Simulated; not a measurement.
# S2CuSc, HSE06: a self-consistent calculation at fixed positions

Program: an electronic-structure code (development build), plane waves with its own PAW datasets. The cell is strained, with displaced atoms. It was generated, and needn't be a real material.

## Input

Lengths are in Å, energies in eV and positions fractional. Keys for the starting density, mixing and convergence are left out.

```yaml
crystal:
  lattice:
    - [1.847871, 3.173599, 0.000869]
    - [-1.849951, 3.1748, -0.001586]
    - [0.004009, -0.000676, 6.037927]
  atoms:
    - { symbol: S, position: [0.282569, 0.361615, 0.776416] }
    - { symbol: S, position: [0.742822, 0.63349, 0.246878] }
    - { symbol: Cu, position: [0.329477, 0.330728, 0.383316], spin: 1.0 }
    - { symbol: Sc, position: [0.02152, 0.031146, 0.973602] }
kpoints:
  mp_grid: { grid: [3, 3, 2], shift: [0, 0, 0] }
magnetization:
  spin_polarized: true
scf:
  occupations: { method: fermi_dirac, width: 0.0398 }
hamiltonian:
  pseudopotentials: { kind: paw }
  xc: hse06
basis:
  ecutwfc: 420
```

## Result

The hybrid ran on the mesh above. Its free energy and density were then corrected to a 6×6×3 mesh, by adding the change that a PBE run showed between the two meshes.

- Free energy: -10570.3819 eV per cell, -2642.5955 eV per atom (its zero depends on the PAW datasets)
- Valence electrons: 42
- k-points at the start of the run: 10
- Spin: collinear, with every site's spin moment under 0.01 μB

Electrons near each atom are the smooth valence density's integral over a sphere (radii in Å: S 1.32, Cu 1.40, Sc 1.40). The spheres may overlap, only waves up to 11 Å⁻¹ are summed, and the values aren't ionic charges.

| Atom | Electrons |
|---|---|
| S 1 | 5.61 |
| S 2 | 5.70 |
| Cu 3 | 18.91 |
| Sc 4 | 9.74 |

Long-wave Fourier components of the smooth valence density, as the integral over the cell of the density times exp(-iG·r), in electrons:

| h k l | d, Å | Re | Im |
|---|---|---|---|
| 0 0 1 | 6.038 | -3.10 | -10.3 |
| 0 1 0 | 3.196 | -4.78 | -14.5 |
| 1 0 0 | 3.194 | -1.36 | -14.0 |
| 1 1 0 | 3.174 | -5.79 | 10.7 |
| 0 0 2 | 3.019 | 2.25 | 17.4 |
| 0 1 -1 | 2.826 | 15.1 | 2.09 |
| 1 0 1 | 2.825 | 7.25 | 13.3 |
| 0 1 1 | 2.823 | 5.96 | 13.4 |
| 1 0 -1 | 2.822 | 14.3 | 2.99 |
| 1 1 -1 | 2.810 | 5.92 | -16.7 |
| 1 1 1 | 2.809 | 15.7 | -4.26 |
| 0 1 -2 | 2.196 | -6.22 | 2.75 |
| 1 0 2 | 2.195 | 15.5 | -6.13 |
| 0 1 2 | 2.193 | 16.5 | -6.63 |

This state isn't known to be the ground state.
